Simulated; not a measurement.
# F6CrHg, PBE with spin-orbit coupling: a self-consistent calculation at fixed positions

Program: an electronic-structure code (development build), plane waves with its own PAW datasets. The cell is a known structure type with other elements put in, then strained and with its atoms displaced. It was generated, and needn't be a real material.

## Input

Lengths are in Å, energies in eV and positions fractional. Keys for the starting density, mixing and convergence are left out.

```yaml
crystal:
  lattice:
    - [5.182837, 0.022683, 0.122593]
    - [-2.571775, 4.493691, -0.045823]
    - [0.10058, -2.986784, 4.907755]
  atoms:
    - { symbol: F, position: [0.239769, 0.885263, 0.794117] }
    - { symbol: F, position: [0.927132, 0.177183, 0.778294] }
    - { symbol: F, position: [0.613885, 0.561147, 0.779197] }
    - { symbol: F, position: [0.733483, 0.121553, 0.190192] }
    - { symbol: F, position: [0.087661, 0.815006, 0.193809] }
    - { symbol: F, position: [0.403528, 0.469024, 0.200875] }
    - { symbol: Cr, position: [0.987503, 0.017716, 0.012283], spin: 3, spin_axis: [0.0175, -0.5198, 0.85411] }
    - { symbol: Hg, position: [0.503524, 0.014674, 0.499163] }
kpoints:
  mp_grid: { grid: [4, 5, 4], shift: [0.5, 0.0, 0.5] }
magnetization:
  noncollinear: true
  spin_orbit: true
scf:
  occupations: { method: methfessel_paxton, width: 0.0943 }
hamiltonian:
  pseudopotentials: { kind: paw_fr }
  xc: pbe
basis:
  ecutwfc: 420
```

## Result

- Free energy: -22080.8341 eV per cell, -2760.1043 eV per atom (its zero depends on the PAW datasets)
- Energy extrapolated to zero smearing: -22080.8338 eV per cell
- Valence electrons: 76
- k-points at the start of the run: 80
- Spin: spinor wavefunctions
- Total spin moment of the cell: about (-1.2, -0.7, 1.4) μB

Electrons near each atom are the smooth valence density's integral over a sphere (radii in Å: F 0.96, Cr 1.40, Hg 1.40). The spheres may overlap, only waves up to 11 Å⁻¹ are summed, and the values aren't ionic charges. The spin moments are the program's own, under a smooth weight round each atom that overlaps its neighbours', so an atom can show some of a neighbour's spin and they needn't add up to the total.

| Atom | Electrons | Spin moment (x, y, z), μB |
|---|---|---|
| F 1 | 6.66 | -0.05, -0.02, 0.05 |
| F 2 | 6.64 | -0.04, -0.02, 0.05 |
| F 3 | 6.65 | -0.06, -0.03, 0.07 |
| F 4 | 6.70 | -0.10, -0.05, 0.11 |
| F 5 | 6.63 | -0.03, -0.02, 0.04 |
| F 6 | 6.63 | -0.04, -0.02, 0.05 |
| Cr 7 | 13.98 | -1.18, -0.62, 1.37 |
| Hg 8 | 18.34 | 0.02, 0.01, -0.02 |

Long-wave Fourier components of the smooth valence density, as its integral over the cell times exp(-iG·r), in electrons:

| h k l | d, Å | Re | Im |
|---|---|---|---|
| 0 0 1 | 4.914 | 5.74 | -0.21 |
| 1 0 0 | 4.363 | -3.82 | 1.16 |
| 0 1 -1 | 4.300 | -2.64 | 0.83 |
| 1 -1 0 | 4.237 | -2.46 | 0.55 |
| 1 -1 1 | 3.889 | 25.6 | 3.64 |
| 0 1 0 | 3.855 | 27.2 | -1.40 |
| 1 0 -1 | 3.772 | 26.3 | -0.93 |
| 1 0 1 | 2.916 | 20.1 | 0.97 |
| 0 1 -2 | 2.843 | 20.3 | -1.59 |
| 1 -1 -1 | 2.794 | 19.1 | 1.02 |
| 1 1 -1 | 2.608 | 4.34 | 0.74 |
| 2 -1 0 | 2.589 | 1.47 | 2.09 |
| 1 -2 1 | 2.588 | 7.34 | 2.64 |
| 1 -1 2 | 2.505 | -3.62 | -0.10 |

This state isn't known to be the ground state.
